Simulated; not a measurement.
# K2SeI6, r2SCAN: a self-consistent calculation at fixed positions

Program: an electronic-structure code (development build), plane waves with its own PAW datasets. The cell is a known structure type with other elements put in, at an estimated volume, with no exact symmetry. It was generated, and needn't be a real material.

## Input

Lengths are in Å, energies in eV and positions fractional. Keys for the starting density, mixing and convergence are left out.

```yaml
crystal:
  lattice:
    - [-0.00513994, 5.68604935, 5.59627608]
    - [5.60546537, -0.03736303, 5.62849816]
    - [5.60987925, 5.72268632, -0.04177591]
  atoms:
    - { symbol: K, position: [0.244947, 0.259359, 0.257966] }
    - { symbol: K, position: [0.755478, 0.749908, 0.750687] }
    - { symbol: Se, position: [0.001256, 0.99392, 0.999601] }
    - { symbol: I, position: [0.761384, 0.255605, 0.23423] }
    - { symbol: I, position: [0.243592, 0.753981, 0.244798] }
    - { symbol: I, position: [0.239575, 0.761893, 0.754866] }
    - { symbol: I, position: [0.764964, 0.248039, 0.752839] }
    - { symbol: I, position: [0.243769, 0.249385, 0.756279] }
    - { symbol: I, position: [0.753874, 0.755893, 0.24226] }
kpoints:
  mp_grid: { grid: [3, 3, 3], shift: [0.5, 0.0, 0.5] }
magnetization:
  spin_polarized: false
scf:
  occupations: { method: fermi_dirac, width: 0.0135 }
  lower_state_search: "off"
hamiltonian:
  pseudopotentials: { kind: paw }
  xc: r2scan
basis:
  ecutwfc: 500
```

## Result

- Free energy: -53737.6668 eV per cell, -5970.8519 eV per atom (its zero depends on the PAW datasets)
- Energy extrapolated to zero smearing: -53737.6668 eV per cell
- Valence electrons: 136
- k-points at the start of the run: 14
- Spin: not polarised

Electrons near each atom are the smooth valence density's integral over a sphere (radii in Å: K 1.40, Se 1.40, I 1.40). The spheres may overlap, only waves up to 11 Å⁻¹ are summed, and the values aren't ionic charges.

| Atom | Electrons |
|---|---|
| K 1 | 7.79 |
| K 2 | 7.78 |
| Se 3 | 14.82 |
| I 4 | 15.08 |
| I 5 | 15.07 |
| I 6 | 15.10 |
| I 7 | 15.08 |
| I 8 | 15.07 |
| I 9 | 15.08 |

Long-wave Fourier components of the smooth valence density, as its integral over the cell times exp(-iG·r), in electrons:

| h k l | d, Å | Re | Im |
|---|---|---|---|
| 0 0 1 | 6.561 | 18.1 | 0.12 |
| 0 1 0 | 6.554 | 15.7 | 0.45 |
| 1 0 0 | 6.505 | 19.9 | -0.16 |
| 1 1 1 | 6.497 | 17.6 | 0.32 |
| 1 0 1 | 5.723 | 28.5 | 2.15 |
| 1 1 0 | 5.633 | 28.1 | -1.49 |
| 0 1 1 | 5.610 | 28.3 | 1.67 |
| 0 1 -1 | 4.041 | -0.38 | -0.91 |
| 1 -1 0 | 4.006 | -0.13 | -0.42 |
| 1 1 2 | 4.006 | -0.18 | -0.42 |
| 2 1 1 | 3.989 | -0.05 | 0.15 |
| 1 0 -1 | 3.978 | -0.04 | 0.20 |
| 1 2 1 | 3.972 | -0.34 | 1.50 |
| 1 0 2 | 3.452 | 11.7 | 0.10 |

This state isn't known to be the ground state.
